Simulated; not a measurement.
# As4Nb5Pt4, PBE: a self-consistent calculation at fixed positions

Program: an electronic-structure code (development build), plane waves with its own PAW datasets. The cell is a known structure type with other elements put in, then strained and with its atoms displaced. It was generated, and needn't be a real material.

## Input

Lengths are in Å, energies in eV and positions fractional. Keys for the starting density, mixing and convergence are left out.

```yaml
crystal:
  lattice:
    - [-0.00149, -0.114736, 3.822715]
    - [5.190395, -5.20281, 2.067549]
    - [5.468091, 5.479016, -2.071659]
  atoms:
    - { symbol: As, position: [0.263854, 0.81727, 0.31667] }
    - { symbol: As, position: [0.06956, 0.68236, 0.809582] }
    - { symbol: As, position: [0.774529, 0.172499, 0.703776] }
    - { symbol: As, position: [0.945435, 0.311629, 0.185657] }
    - { symbol: Nb, position: [0.350588, 0.926805, 0.682342] }
    - { symbol: Nb, position: [0.273569, 0.324036, 0.943894] }
    - { symbol: Nb, position: [0.629003, 0.087408, 0.311362] }
    - { symbol: Nb, position: [0.685665, 0.70693, 0.07501] }
    - { symbol: Pt, position: [0.080314, 0.302671, 0.506571] }
    - { symbol: Pt, position: [0.392846, 0.483763, 0.293246] }
    - { symbol: Pt, position: [0.88545, 0.700037, 0.490428] }
    - { symbol: Pt, position: [0.570412, 0.517608, 0.701222] }
    - { symbol: Nb, position: [0.977734, 0.999411, 0.989375] }
kpoints:
  mp_grid: { grid: [5, 3, 3], shift: [0.0, 0.5, 0.5] }
magnetization:
  spin_polarized: false
scf:
  occupations: { method: fermi_dirac }
  lower_state_search: "off"
hamiltonian:
  pseudopotentials: { kind: paw }
  xc: pbe
basis:
  ecutwfc: 420
```

## Result

- Free energy: -92282.4923 eV per cell, -7098.6533 eV per atom (its zero depends on the PAW datasets)
- Energy extrapolated to zero smearing: -92282.3686 eV per cell
- Valence electrons: 197
- k-points at the start of the run: 23
- Spin: not polarised

Electrons near each atom are the smooth valence density's integral over a sphere (radii in Å: As 1.40, Nb 1.40, Pt 1.40). The spheres may overlap, only waves up to 11 Å⁻¹ are summed, and the values aren't ionic charges.

| Atom | Electrons |
|---|---|
| As 1 | 14.64 |
| As 2 | 14.73 |
| As 3 | 14.58 |
| As 4 | 14.76 |
| Nb 5 | 11.33 |
| Nb 6 | 11.27 |
| Nb 7 | 11.29 |
| Nb 8 | 11.24 |
| Pt 9 | 17.17 |
| Pt 10 | 17.31 |
| Pt 11 | 17.28 |
| Pt 12 | 17.29 |
| Nb 13 | 11.42 |

Long-wave Fourier components of the smooth valence density, as its integral over the cell times exp(-iG·r), in electrons:

| h k l | d, Å | Re | Im |
|---|---|---|---|
| 0 0 1 | 7.694 | -17.9 | -0.36 |
| 0 1 0 | 7.304 | -18.4 | 0.35 |
| 0 1 1 | 5.324 | 3.55 | -0.35 |
| 0 1 -1 | 5.271 | 10.2 | -3.04 |
| 0 0 2 | 3.847 | -21.2 | 0.76 |
| 1 1 -1 | 3.660 | 7.59 | -1.22 |
| 0 2 0 | 3.652 | -19.6 | 0.31 |
| 1 1 0 | 3.595 | 11.5 | -0.89 |
| 1 0 -1 | 3.592 | 8.82 | -3.08 |
| 1 0 0 | 3.522 | 13.8 | -1.41 |
| 0 1 2 | 3.418 | -5.69 | 1.68 |
| 0 1 -2 | 3.390 | 17.6 | -0.03 |
| 0 2 1 | 3.312 | 24.5 | 5.55 |
| 0 2 -1 | 3.287 | -12.9 | -2.68 |

This state isn't known to be the ground state.
